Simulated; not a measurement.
# Tb4Ni4Ge4, a composed functional: a self-consistent calculation at fixed positions

Program: an electronic-structure code (development build), plane waves with its own PAW datasets. The cell is a known structure type with other elements put in, at an estimated volume. It was generated, and needn't be a real material.

## Input

Lengths are in Å, energies in eV and positions fractional. Keys for the starting density, mixing and convergence are left out.

```yaml
crystal:
  lattice:
    - [6.629556, 0.0, 0.0]
    - [0.0, 4.234561, 0.0]
    - [0.0, 0.0, 7.336119]
  atoms:
    - { symbol: Tb, position: [0.975, 0.25, 0.697] }
    - { symbol: Tb, position: [0.525, 0.75, 0.197] }
    - { symbol: Tb, position: [0.475, 0.25, 0.803] }
    - { symbol: Tb, position: [0.025, 0.75, 0.303] }
    - { symbol: Ni, position: [0.215, 0.25, 0.107] }
    - { symbol: Ni, position: [0.285, 0.75, 0.607] }
    - { symbol: Ni, position: [0.715, 0.25, 0.393] }
    - { symbol: Ni, position: [0.785, 0.75, 0.893] }
    - { symbol: Ge, position: [0.327, 0.25, 0.415] }
    - { symbol: Ge, position: [0.173, 0.75, 0.915] }
    - { symbol: Ge, position: [0.827, 0.25, 0.085] }
    - { symbol: Ge, position: [0.673, 0.75, 0.585] }
kpoints:
  mp_grid: { grid: [3, 4, 3], shift: [0.5, 0.0, 0.0] }
magnetization:
  spin_polarized: false
scf:
  occupations: { method: fermi_dirac }
  lower_state_search: "off"
hamiltonian:
  pseudopotentials: { kind: paw }
  xc:
    exchange: { pbe: { weight: 1.0, kappa: 0.825, mu: 0.1465 } }
    correlation: { pbe: { weight: 1.0, beta: 0.0573 } }
basis:
  ecutwfc: 420
```

## Result

- Free energy: -79722.4153 eV per cell, -6643.5346 eV per atom (its zero depends on the PAW datasets)
- Energy extrapolated to zero smearing: -79720.8421 eV per cell
- Valence electrons: 204
- k-points at the start of the run: 12
- Spin: not polarised

Electrons near each atom are the smooth valence density's integral over a sphere (radii in Å: Tb 1.40, Ni 1.38, Ge 1.40). The spheres may overlap, only waves up to 11 Å⁻¹ are summed, and the values aren't ionic charges.

| Atom | Electrons |
|---|---|
| Tb 1 | 16.98 |
| Tb 2 | 16.98 |
| Tb 3 | 16.98 |
| Tb 4 | 16.98 |
| Ni 5 | 17.82 |
| Ni 6 | 17.82 |
| Ni 7 | 17.82 |
| Ni 8 | 17.82 |
| Ge 9 | 13.20 |
| Ge 10 | 13.20 |
| Ge 11 | 13.20 |
| Ge 12 | 13.20 |

Long-wave Fourier components of the smooth valence density, as its integral over the cell times exp(-iG·r), in electrons:

| h k l | d, Å | Re | Im |
|---|---|---|---|
| 1 0 1 | 4.919 | 10.3 | 0.00 |
| 1 0 -1 | 4.919 | 10.3 | 0.00 |
| 0 0 2 | 3.668 | -8.13 | 0.00 |
| 0 1 1 | 3.667 | -8.41 | 0.00 |
| 0 1 -1 | 3.667 | 8.41 | 0.00 |
| 2 0 0 | 3.315 | -27.3 | 0.00 |
| 1 0 2 | 3.209 | -17.6 | 0.00 |
| 1 0 -2 | 3.209 | 17.6 | 0.00 |
| 1 1 1 | 3.209 | -14.8 | 0.00 |
| 1 1 -1 | 3.209 | -14.8 | 0.00 |
| 1 -1 1 | 3.209 | 14.8 | 0.00 |
| 1 -1 -1 | 3.209 | 14.8 | 0.00 |
| 2 0 1 | 3.021 | -11.9 | 0.00 |
| 2 0 -1 | 3.021 | 11.9 | 0.00 |

This state isn't known to be the ground state.
